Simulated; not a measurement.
# ZnHo, a composed functional: a self-consistent calculation at fixed positions

Program: an electronic-structure code (development build), plane waves with its own PAW datasets. The cell is a known structure type with other elements put in, then strained and with its atoms displaced. It was generated, and needn't be a real material.

## Input

Lengths are in Å, energies in eV and positions fractional. Keys for the starting density, mixing and convergence are left out.

```yaml
crystal:
  lattice:
    - [3.479761, -0.097099, -0.06389]
    - [-0.097099, 3.637582, -0.037441]
    - [-0.06389, -0.037441, 3.491057]
  atoms:
    - { symbol: Zn, position: [0.614287, 0.560644, 0.478607] }
    - { symbol: Ho, position: [0.000803, 0.018367, 0.985919] }
kpoints:
  mp_grid: { grid: [5, 5, 5], shift: [0.0, 0.5, 0.5] }
magnetization:
  spin_polarized: false
scf:
  occupations: { method: methfessel_paxton, width: 0.1185 }
  lower_state_search: "off"
hamiltonian:
  pseudopotentials: { kind: paw }
  xc:
    exchange: { pbe: { weight: 1.0, kappa: 0.788, mu: 0.1988 } }
    correlation: pbesol
basis:
  ecutwfc: 420
```

## Result

- Free energy: -14618.8840 eV per cell, -7309.4420 eV per atom (its zero depends on the PAW datasets)
- Energy extrapolated to zero smearing: -14618.8794 eV per cell
- Valence electrons: 33
- k-points at the start of the run: 63
- Spin: not polarised

Electrons near each atom are the smooth valence density's integral over a sphere (radii in Å: Zn 1.40, Ho 1.40). The spheres may overlap, only waves up to 11 Å⁻¹ are summed, and the values aren't ionic charges.

| Atom | Electrons |
|---|---|
| Zn 1 | 11.32 |
| Ho 2 | 19.04 |

Long-wave Fourier components of the smooth valence density, as its integral over the cell times exp(-iG·r), in electrons:

| h k l | d, Å | Re | Im |
|---|---|---|---|
| 0 1 0 | 3.633 | 6.50 | 1.74 |
| 0 0 1 | 3.489 | 5.77 | 0.09 |
| 1 0 0 | 3.474 | 8.01 | 5.98 |
| 1 -1 0 | 2.583 | 19.3 | -1.20 |
| 0 1 -1 | 2.545 | 18.4 | -6.18 |
| 1 0 -1 | 2.509 | 16.8 | -6.79 |
| 0 1 1 | 2.488 | 19.0 | -2.16 |
| 1 1 0 | 2.444 | 14.9 | -7.97 |
| 1 0 1 | 2.417 | 17.6 | -3.09 |
| 1 -1 -1 | 2.088 | 4.18 | 3.18 |
| 1 -1 1 | 2.064 | 3.34 | 3.26 |
| 1 1 -1 | 2.042 | 7.43 | 4.03 |
| 1 1 1 | 1.964 | 5.77 | 4.81 |
| 0 2 0 | 1.816 | 12.3 | -5.92 |

This state isn't known to be the ground state.
